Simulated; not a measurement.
# Ga4Co4, a composed functional +U: a self-consistent calculation at fixed positions

Program: an electronic-structure code (development build), plane waves with its own PAW datasets. The cell is a slab in vacuum. It was generated, and needn't be a real material.

## Input

Lengths are in Å, energies in eV and positions fractional. Keys for the starting density, mixing and convergence are left out.

```yaml
crystal:
  lattice:
    - [3.039679, 0.0, 0.0]
    - [-0.013851, 2.91816, 0.0]
    - [0.0, 0.0, 27.64782347]
  atoms:
    - { symbol: Ga, position: [0.978994, 0.957101, 0.30743831] }
    - { symbol: Ga, position: [0.033743, 0.956504, 0.41806728] }
    - { symbol: Ga, position: [0.997521, 0.916013, 0.53196879] }
    - { symbol: Ga, position: [0.99804, 0.871574, 0.64206306] }
    - { symbol: Co, position: [0.53336, 0.531663, 0.36104732] }
    - { symbol: Co, position: [0.552319, 0.447746, 0.47993663] }
    - { symbol: Co, position: [0.539571, 0.440333, 0.59197611] }
    - { symbol: Co, position: [0.483831, 0.410292, 0.6925617] }
kpoints:
  mp_grid: { grid: [6, 6, 1], shift: [0.5, 0.0, 0.0] }
magnetization:
  spin_polarized: false
scf:
  occupations: { method: gaussian, width: 0.0715 }
  lower_state_search: "off"
hamiltonian:
  pseudopotentials: { kind: paw }
  xc:
    exchange: { pbe: { weight: 1.0, kappa: 0.455, mu: 0.2365 } }
    correlation: pbe
  hubbard:
    projectors: all-electron-ortho-atomic
    sites: [{ species: Co, l: d, u_eff: 5.6 }]
efield:
  axis: 3
  dipole_correction: true
  amplitude: -0.256
basis:
  ecutwfc: 420
```

## Result

- Free energy: -35610.6736 eV per cell, -4451.3342 eV per atom (its zero depends on the PAW datasets)
- Energy extrapolated to zero smearing: -35610.6679 eV per cell
- Valence electrons: 120
- k-points at the start of the run: 18
- Spin: not polarised

Electrons near each atom are the smooth valence density's integral over a sphere (radii in Å: Ga 1.40, Co 1.39). The spheres may overlap, only waves up to 11 Å⁻¹ are summed, and the values aren't ionic charges.

| Atom | Electrons |
|---|---|
| Ga 1 | 11.92 |
| Ga 2 | 12.05 |
| Ga 3 | 12.17 |
| Ga 4 | 12.35 |
| Co 5 | 16.72 |
| Co 6 | 16.73 |
| Co 7 | 16.81 |
| Co 8 | 16.38 |

Eigenvalues of the Hubbard occupation matrices (for one spin):

- Co 5 3d: 0.53 0.86 0.87 0.89 0.92
- Co 6 3d: 0.61 0.81 0.87 0.88 0.91
- Co 7 3d: 0.63 0.77 0.88 0.90 0.91
- Co 8 3d: 0.18 0.92 0.92 0.97 0.97

Long-wave Fourier components of the smooth valence density, as its integral over the cell times exp(-iG·r), in electrons:

| h k l | d, Å | Re | Im |
|---|---|---|---|
| 0 0 1 | 27.648 | -84.5 | 4.20 |
| 0 0 2 | 13.824 | 13.5 | -3.83 |
| 0 0 3 | 9.216 | 27.6 | 0.23 |
| 0 0 4 | 6.912 | -16.5 | 1.38 |
| 0 0 5 | 5.530 | -12.1 | 0.74 |
| 0 0 6 | 4.608 | 18.3 | -2.06 |
| 0 0 7 | 3.950 | -2.93 | -2.12 |
| 0 0 8 | 3.456 | -5.69 | 9.48 |
| 0 0 9 | 3.072 | -4.52 | -12.4 |
| 1 0 0 | 3.040 | -13.3 | 8.27 |
| 1 0 1 | 3.021 | 11.3 | -18.2 |
| 1 0 -1 | 3.021 | 7.16 | 4.17 |
| 1 0 2 | 2.969 | -1.50 | 9.32 |
| 1 0 -2 | 2.969 | -0.31 | -1.42 |

This state isn't known to be the ground state.
